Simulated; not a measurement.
# P3Ni6, PBE: a self-consistent calculation at fixed positions

Program: an electronic-structure code (development build), plane waves with its own PAW datasets. The cell is disordered. It was generated, and needn't be a real material.

## Input

Lengths are in Å, energies in eV and positions fractional. Keys for the starting density, mixing and convergence are left out.

```yaml
crystal:
  lattice:
    - [4.846152, 0.317338, 0.66273]
    - [0.881147, 3.88661, -0.44055]
    - [-0.767178, 1.005478, 5.190612]
  atoms:
    - { symbol: P, position: [0.357792, 0.699405, 0.327911] }
    - { symbol: P, position: [0.507045, 0.148242, 0.918676] }
    - { symbol: Ni, position: [0.036588, 0.101108, 0.112422] }
    - { symbol: Ni, position: [0.851067, 0.667133, 0.970798] }
    - { symbol: Ni, position: [0.179738, 0.186221, 0.628748] }
    - { symbol: Ni, position: [0.530222, 0.143448, 0.325838] }
    - { symbol: Ni, position: [0.664367, 0.452922, 0.6324] }
    - { symbol: Ni, position: [0.941702, 0.798262, 0.500064] }
    - { symbol: P, position: [0.367929, 0.693326, 0.930932] }
kpoints:
  mp_grid: { grid: [4, 5, 4], shift: [0.0, 0.5, 0.0] }
magnetization:
  spin_polarized: false
scf:
  occupations: { method: fermi_dirac }
  lower_state_search: "off"
hamiltonian:
  pseudopotentials: { kind: paw }
  xc: pbe
basis:
  ecutwfc: 420
```

## Result

- Free energy: -37303.4051 eV per cell, -4144.8228 eV per atom (its zero depends on the PAW datasets)
- Energy extrapolated to zero smearing: -37303.2977 eV per cell
- Valence electrons: 123
- k-points at the start of the run: 42
- Spin: not polarised

Electrons near each atom are the smooth valence density's integral over a sphere (radii in Å: P 1.39, Ni 1.38). The spheres may overlap, only waves up to 11 Å⁻¹ are summed, and the values aren't ionic charges.

| Atom | Electrons |
|---|---|
| P 1 | 5.60 |
| P 2 | 5.74 |
| Ni 3 | 18.08 |
| Ni 4 | 18.03 |
| Ni 5 | 18.01 |
| Ni 6 | 18.46 |
| Ni 7 | 18.39 |
| Ni 8 | 18.04 |
| P 9 | 5.74 |

Long-wave Fourier components of the smooth valence density, as its integral over the cell times exp(-iG·r), in electrons:

| h k l | d, Å | Re | Im |
|---|---|---|---|
| 0 0 1 | 5.337 | -12.9 | 1.84 |
| 1 0 0 | 4.726 | 15.3 | 12.4 |
| 0 1 0 | 3.862 | 9.78 | -8.67 |
| 1 0 -1 | 3.557 | 12.7 | -1.00 |
| 1 0 1 | 3.520 | 7.63 | 6.17 |
| 1 1 0 | 3.476 | -8.54 | -2.36 |
| 0 1 1 | 3.198 | -3.81 | -13.1 |
| 0 1 -1 | 3.063 | 2.88 | 29.4 |
| 1 1 1 | 2.958 | 13.3 | -14.3 |
| 1 1 -1 | 2.870 | -20.0 | -8.33 |
| 0 0 2 | 2.668 | 18.3 | -19.9 |
| 1 -1 0 | 2.664 | 29.0 | -35.8 |
| 1 -1 -1 | 2.420 | -8.04 | 0.47 |
| 2 0 0 | 2.363 | 14.5 | -8.34 |

This state isn't known to be the ground state.
